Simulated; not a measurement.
# Al2O2Cl2S2F2Tb2, a composed functional: a self-consistent calculation at fixed positions

Program: an electronic-structure code (development build), plane waves with its own PAW datasets. The cell is a stack of two films. It was generated, and needn't be a real material.

## Input

Lengths are in Å, energies in eV and positions fractional. Keys for the starting density, mixing and convergence are left out.

```yaml
crystal:
  lattice:
    - [3.758758, 0.002608, -0.000335]
    - [0.005099, 7.377671, 0.008414]
    - [-0.000722, 0.00927, 8.117093]
  atoms:
    - { symbol: Al, position: [0.683986, 0.861352, 0.352733] }
    - { symbol: Al, position: [0.143056, 0.724898, 0.120488] }
    - { symbol: O, position: [0.170111, 0.746056, 0.356093] }
    - { symbol: O, position: [0.668219, 0.882454, 0.111369] }
    - { symbol: Cl, position: [0.221544, 0.097425, 0.342957] }
    - { symbol: Cl, position: [0.663094, 0.513101, 0.129492] }
    - { symbol: S, position: [0.34971, 0.499233, 0.840365] }
    - { symbol: S, position: [0.877691, 0.198485, 0.591031] }
    - { symbol: F, position: [0.387441, 0.842798, 0.616288] }
    - { symbol: F, position: [0.854447, 0.837432, 0.850775] }
    - { symbol: Tb, position: [0.366207, 0.06886, 0.838008] }
    - { symbol: Tb, position: [0.88115, 0.639717, 0.58931] }
kpoints:
  mp_grid: { grid: [5, 3, 3], shift: [0.5, 0.5, 0.0] }
magnetization:
  spin_polarized: false
scf:
  occupations: { method: fermi_dirac }
  lower_state_search: "off"
hamiltonian:
  pseudopotentials: { kind: paw }
  xc: { exchange: { pbe: 0.48, b88: 0.52 }, correlation: pbesol }
basis:
  ecutwfc: 420
```

## Result

- Free energy: -27767.2391 eV per cell, -2313.9366 eV per atom (its zero depends on the PAW datasets)
- Energy extrapolated to zero smearing: -27766.3971 eV per cell
- Valence electrons: 96
- k-points at the start of the run: 23
- Spin: not polarised

Electrons near each atom are the smooth valence density's integral over a sphere (radii in Å: Al 1.40, O 0.95, Cl 1.28, S 1.32, F 0.96, Tb 1.40). The spheres may overlap, only waves up to 11 Å⁻¹ are summed, and the values aren't ionic charges.

| Atom | Electrons |
|---|---|
| Al 1 | 2.41 |
| Al 2 | 2.18 |
| O 3 | 5.74 |
| O 4 | 5.62 |
| Cl 5 | 6.23 |
| Cl 6 | 6.26 |
| S 7 | 5.18 |
| S 8 | 5.16 |
| F 9 | 6.72 |
| F 10 | 6.69 |
| Tb 11 | 16.70 |
| Tb 12 | 16.87 |

Long-wave Fourier components of the smooth valence density, as its integral over the cell times exp(-iG·r), in electrons:

| h k l | d, Å | Re | Im |
|---|---|---|---|
| 0 0 1 | 8.117 | -6.29 | 19.9 |
| 0 1 0 | 7.378 | 12.2 | 22.7 |
| 0 1 1 | 5.466 | 7.39 | -2.95 |
| 0 1 -1 | 5.453 | 7.40 | -14.4 |
| 0 0 2 | 4.059 | -4.60 | -0.89 |
| 1 0 0 | 3.759 | -0.96 | -0.81 |
| 0 2 0 | 3.689 | 2.18 | -14.0 |
| 0 1 2 | 3.559 | 4.02 | 22.9 |
| 0 1 -2 | 3.553 | -20.5 | -13.1 |
| 1 0 -1 | 3.411 | -16.6 | 1.94 |
| 1 0 1 | 3.411 | -12.5 | -2.18 |
| 0 2 1 | 3.361 | 22.9 | 14.4 |
| 0 2 -1 | 3.355 | 7.55 | 7.78 |
| 1 1 0 | 3.351 | -21.5 | -5.21 |

This state isn't known to be the ground state.
